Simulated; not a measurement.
# Mg4F8, a composed functional: a self-consistent calculation at fixed positions

Program: an electronic-structure code (development build), plane waves with its own PAW datasets. The cell is strained, with displaced atoms. It was generated, and needn't be a real material.

## Input

Lengths are in Å, energies in eV and positions fractional. Keys for the starting density, mixing and convergence are left out.

```yaml
crystal:
  lattice:
    - [4.749473, 0.004253, 1.0e-06]
    - [0.004253, 4.75281, 0.002369]
    - [1.0e-06, 0.002369, 4.755691]
  atoms:
    - { symbol: Mg, position: [0.971758, 0.001906, 0.997041] }
    - { symbol: Mg, position: [0.5354, 0.002329, 0.510563] }
    - { symbol: Mg, position: [0.504185, 0.501962, 0.054283] }
    - { symbol: Mg, position: [0.036013, 0.526479, 0.492617] }
    - { symbol: F, position: [0.373114, 0.33956, 0.367991] }
    - { symbol: F, position: [0.140086, 0.645101, 0.837328] }
    - { symbol: F, position: [0.899975, 0.13747, 0.682563] }
    - { symbol: F, position: [0.630638, 0.826678, 0.155099] }
    - { symbol: F, position: [0.657499, 0.653197, 0.685331] }
    - { symbol: F, position: [0.834764, 0.337975, 0.150431] }
    - { symbol: F, position: [0.163838, 0.903402, 0.348229] }
    - { symbol: F, position: [0.373982, 0.144037, 0.821147] }
kpoints:
  mp_grid: { grid: [4, 4, 4], shift: [0.0, 0.0, 0.0] }
magnetization:
  spin_polarized: false
scf:
  occupations: { method: tetrahedron }
  lower_state_search: "off"
hamiltonian:
  pseudopotentials: { kind: paw }
  xc: { exchange: r2scan, correlation: pbe }
basis:
  ecutwfc: 500
```

## Result

- Free energy: -14203.1041 eV per cell, -1183.5920 eV per atom (its zero depends on the PAW datasets)
- Valence electrons: 96
- k-points at the start of the run: 36
- Spin: not polarised

Electrons near each atom are the smooth valence density's integral over a sphere (radii in Å: Mg 1.40, F 0.96). The spheres may overlap, only waves up to 11 Å⁻¹ are summed, and the values aren't ionic charges.

| Atom | Electrons |
|---|---|
| Mg 1 | 10.88 |
| Mg 2 | 10.53 |
| Mg 3 | 11.00 |
| Mg 4 | 9.98 |
| F 5 | 6.91 |
| F 6 | 6.87 |
| F 7 | 6.92 |
| F 8 | 6.91 |
| F 9 | 6.85 |
| F 10 | 6.89 |
| F 11 | 6.85 |
| F 12 | 6.86 |

Long-wave Fourier components of the smooth valence density, as its integral over the cell times exp(-iG·r), in electrons:

| h k l | d, Å | Re | Im |
|---|---|---|---|
| 0 0 1 | 4.756 | -0.15 | 0.26 |
| 0 1 0 | 4.753 | 2.17 | 0.09 |
| 1 0 0 | 4.750 | -1.24 | 1.39 |
| 0 1 1 | 3.363 | -1.89 | 3.33 |
| 1 1 0 | 3.363 | 0.74 | 1.62 |
| 1 0 -1 | 3.361 | 0.05 | 1.00 |
| 1 0 1 | 3.361 | 0.61 | 9.25 |
| 0 1 -1 | 3.360 | -0.46 | -2.07 |
| 1 -1 0 | 3.357 | 2.70 | 1.25 |
| 1 1 1 | 2.747 | 17.3 | -7.72 |
| 1 1 -1 | 2.745 | 22.1 | 0.30 |
| 1 -1 -1 | 2.743 | 17.5 | 3.15 |
| 1 -1 1 | 2.741 | 15.4 | -0.29 |
| 0 0 2 | 2.378 | 7.01 | -2.87 |

This state isn't known to be the ground state.
